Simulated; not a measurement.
# NbCrF6, PBE +U: a self-consistent calculation at fixed positions

Program: an electronic-structure code (development build), plane waves with its own PAW datasets. The cell is strained, with displaced atoms. It was generated, and needn't be a real material.

## Input

Lengths are in Å, energies in eV and positions fractional. Keys for the starting density, mixing and convergence are left out.

```yaml
crystal:
  lattice:
    - [0.012053, 5.588031, -0.044805]
    - [5.536862, 0.012053, 0.032545]
    - [2.749629, 2.834222, -4.296526]
  atoms:
    - { symbol: Nb, position: [0.001927, 0.000671, 0.002145], spin: 1.0 }
    - { symbol: Cr, position: [0.502858, 0.500069, 0.01203], spin: -3.0 }
    - { symbol: F, position: [0.240262, 0.250628, 0.994257], spin: 0.0 }
    - { symbol: F, position: [0.248248, 0.755453, 0.000164], spin: 0.0 }
    - { symbol: F, position: [0.758039, 0.755862, 0.001788], spin: 0.0 }
    - { symbol: F, position: [0.758035, 0.246801, 0.003881], spin: 0.0 }
    - { symbol: F, position: [0.21276, 0.217802, 0.566358], spin: 0.0 }
    - { symbol: F, position: [0.779834, 0.779326, 0.427051], spin: 0.0 }
kpoints:
  mp_grid: { grid: [4, 4, 4], shift: [0.0, 0.5, 0.5] }
magnetization:
  spin_polarized: true
scf:
  occupations: { method: gaussian, width: 0.0634 }
hamiltonian:
  pseudopotentials: { kind: paw }
  xc: pbe
  hubbard: { projectors: atomic, sites: [{ species: Cr, l: d, u_eff: 1.52 }] }
basis:
  ecutwfc: 420
```

## Result

- Free energy: -12783.8081 eV per cell, -1597.9760 eV per atom (its zero depends on the PAW datasets)
- Energy extrapolated to zero smearing: -12783.8033 eV per cell
- Valence electrons: 69
- k-points at the start of the run: 32
- Spin: collinear
- Total spin moment of the cell: about -3.4 μB

Electrons near each atom are the smooth valence density's integral over a sphere (radii in Å: Nb 1.40, Cr 1.40, F 0.96). The spheres may overlap, only waves up to 11 Å⁻¹ are summed, and the values aren't ionic charges. The spin moments are the program's own, from other spheres that don't overlap.

| Atom | Electrons | Spin moment, μB |
|---|---|---|
| Nb 1 | 12.65 | 0.30 |
| Cr 2 | 13.26 | -3.15 |
| F 3 | 6.79 | 0.03 |
| F 4 | 6.79 | 0.02 |
| F 5 | 6.80 | 0.02 |
| F 6 | 6.79 | 0.02 |
| F 7 | 6.77 | -0.02 |
| F 8 | 6.78 | -0.02 |

Eigenvalues of the Hubbard occupation matrices (spin up; spin down):

- Cr 2 3d: 0.06 0.06 0.12 0.13 0.23; 0.41 0.97 0.98 0.98 0.98

Long-wave Fourier components of the smooth valence density, as its integral over the cell times exp(-iG·r), in electrons:

| h k l | d, Å | Re | Im |
|---|---|---|---|
| 1 0 1 | 4.717 | 2.38 | 0.97 |
| 0 1 0 | 4.677 | 0.90 | -0.02 |
| 1 0 0 | 4.648 | 1.66 | 0.15 |
| 0 1 1 | 4.627 | 1.70 | 0.80 |
| 0 0 1 | 4.290 | 33.6 | -1.18 |
| 1 1 1 | 3.942 | 31.3 | -1.06 |
| 1 -1 0 | 3.924 | 31.2 | 0.39 |
| 1 -1 1 | 2.924 | 5.81 | -0.66 |
| 1 1 2 | 2.907 | 5.97 | -3.22 |
| 1 1 0 | 2.898 | 5.75 | -0.73 |
| 1 -1 -1 | 2.868 | 5.85 | 0.77 |
| 2 0 1 | 2.794 | 4.66 | -0.23 |
| 0 2 1 | 2.768 | 4.53 | 0.15 |
| 1 0 2 | 2.562 | -7.23 | 0.79 |

This state isn't known to be the ground state.
